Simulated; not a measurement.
# WLa, a composed functional: a self-consistent calculation at fixed positions

Program: an electronic-structure code (development build), plane waves with its own PAW datasets. The cell is a known structure type with other elements put in, at an estimated volume. It was generated, and needn't be a real material.

## Input

Lengths are in Å, energies in eV and positions fractional. Keys for the starting density, mixing and convergence are left out.

```yaml
crystal:
  lattice:
    - [3.90677878, 0.0, 0.0]
    - [0.0, 3.90677878, 0.0]
    - [0.0, 0.0, 3.90677878]
  atoms:
    - { symbol: W, position: [0.5, 0.5, 0.5], spin: 1.0 }
    - { symbol: La, position: [0.0, 0.0, 0.0] }
kpoints:
  mp_grid: { grid: [5, 5, 5], shift: [0, 0, 0] }
magnetization:
  spin_polarized: true
scf:
  occupations: { method: gaussian, width: 0.0947 }
hamiltonian:
  pseudopotentials: { kind: paw }
  xc:
    exchange: pbe
    correlation: pbe
    exx: { coeff: 0.452, omega: 0.324 }
basis:
  ecutwfc: 420
```

## Result

- Free energy: -16642.2090 eV per cell, -8321.1045 eV per atom (its zero depends on the PAW datasets)
- Energy extrapolated to zero smearing: -16642.2052 eV per cell
- Valence electrons: 25
- k-points at the start of the run: 10
- Spin: collinear
- Total spin moment of the cell: about 2.9 μB

Electrons near each atom are the smooth valence density's integral over a sphere (radii in Å: W 1.40, La 1.40). The spheres may overlap, only waves up to 11 Å⁻¹ are summed, and the values aren't ionic charges. The spin moments are the program's own, from other spheres that don't overlap.

| Atom | Electrons | Spin moment, μB |
|---|---|---|
| W 1 | 11.96 | 2.51 |
| La 2 | 8.15 | 0.03 |

Long-wave Fourier components of the smooth valence density, as its integral over the cell times exp(-iG·r), in electrons:

| h k l | d, Å | Re | Im |
|---|---|---|---|
| 0 0 1 | 3.907 | -3.60 | 0.00 |
| 0 1 0 | 3.907 | -3.60 | 0.00 |
| 1 0 0 | 3.907 | -3.60 | 0.00 |
| 0 1 1 | 2.763 | 9.85 | 0.00 |
| 0 1 -1 | 2.763 | 9.85 | 0.00 |
| 1 0 1 | 2.763 | 9.85 | 0.00 |
| 1 0 -1 | 2.763 | 9.85 | 0.00 |
| 1 1 0 | 2.763 | 9.85 | 0.00 |
| 1 -1 0 | 2.763 | 9.85 | 0.00 |
| 1 1 1 | 2.256 | -2.62 | 0.00 |
| 1 1 -1 | 2.256 | -2.62 | 0.00 |
| 1 -1 1 | 2.256 | -2.62 | 0.00 |
| 1 -1 -1 | 2.256 | -2.62 | 0.00 |
| 0 0 2 | 1.953 | 5.08 | 0.00 |

This state isn't known to be the ground state.
